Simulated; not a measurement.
# Cu10As4, PBE: a self-consistent calculation at fixed positions

Program: an electronic-structure code (development build), plane waves with its own PAW datasets. The cell is disordered. It was generated, and needn't be a real material.

## Input

Lengths are in Å, energies in eV and positions fractional. Keys for the starting density, mixing and convergence are left out.

```yaml
crystal:
  lattice:
    - [5.812968, 0.278412, 0.173187]
    - [0.271057, 7.030132, 1.146943]
    - [-1.134602, 0.019763, 5.114455]
  atoms:
    - { symbol: Cu, position: [0.835005, 0.548196, 0.198531] }
    - { symbol: Cu, position: [0.412375, 0.865609, 0.398818] }
    - { symbol: Cu, position: [0.12461, 0.486531, 0.636331] }
    - { symbol: Cu, position: [0.318494, 0.174174, 0.561932] }
    - { symbol: Cu, position: [0.905006, 0.083628, 0.45527] }
    - { symbol: Cu, position: [0.281976, 0.159244, 0.041328] }
    - { symbol: Cu, position: [0.84021, 0.25342, 0.979407] }
    - { symbol: Cu, position: [0.611996, 0.946012, 0.917535] }
    - { symbol: Cu, position: [0.52551, 0.588361, 0.781781] }
    - { symbol: Cu, position: [0.202254, 0.848161, 0.804528] }
    - { symbol: As, position: [0.647306, 0.358811, 0.513119] }
    - { symbol: As, position: [0.262907, 0.478173, 0.169277] }
    - { symbol: As, position: [0.008212, 0.848879, 0.183756] }
    - { symbol: As, position: [0.824477, 0.75653, 0.597791] }
kpoints:
  mp_grid: { grid: [3, 3, 4], shift: [0.5, 0.0, 0.5] }
magnetization:
  spin_polarized: false
scf:
  occupations: { method: fermi_dirac }
  lower_state_search: "off"
hamiltonian:
  pseudopotentials: { kind: paw }
  xc: pbe
basis:
  ecutwfc: 420
```

## Result

- Free energy: -85672.7260 eV per cell, -6119.4804 eV per atom (its zero depends on the PAW datasets)
- Energy extrapolated to zero smearing: -85672.6401 eV per cell
- Valence electrons: 250
- k-points at the start of the run: 18
- Spin: not polarised

Electrons near each atom are the smooth valence density's integral over a sphere (radii in Å: Cu 1.40, As 1.40). The spheres may overlap, only waves up to 11 Å⁻¹ are summed, and the values aren't ionic charges.

| Atom | Electrons |
|---|---|
| Cu 1 | 18.69 |
| Cu 2 | 18.60 |
| Cu 3 | 18.55 |
| Cu 4 | 18.65 |
| Cu 5 | 18.62 |
| Cu 6 | 18.52 |
| Cu 7 | 18.46 |
| Cu 8 | 18.51 |
| Cu 9 | 18.65 |
| Cu 10 | 18.68 |
| As 11 | 14.19 |
| As 12 | 14.00 |
| As 13 | 14.24 |
| As 14 | 14.27 |

Long-wave Fourier components of the smooth valence density, as its integral over the cell times exp(-iG·r), in electrons:

| h k l | d, Å | Re | Im |
|---|---|---|---|
| 0 1 0 | 6.992 | 8.34 | 1.64 |
| 1 0 0 | 5.677 | 4.10 | -9.01 |
| 0 0 1 | 5.069 | -6.05 | 13.1 |
| 1 1 0 | 4.696 | -8.49 | -14.6 |
| 0 1 1 | 4.490 | -5.07 | -2.87 |
| 1 0 -1 | 4.234 | -8.56 | 22.6 |
| 1 -1 0 | 4.165 | -1.21 | -7.25 |
| 0 1 -1 | 3.803 | 9.96 | -1.24 |
| 1 -1 -1 | 3.711 | 2.90 | 2.85 |
| 1 1 -1 | 3.539 | -1.40 | -12.5 |
| 0 2 0 | 3.496 | 10.6 | 5.13 |
| 1 0 1 | 3.448 | 8.02 | -16.0 |
| 1 1 1 | 3.358 | -1.45 | 0.72 |
| 1 2 0 | 3.154 | -0.10 | -4.39 |

This state isn't known to be the ground state.
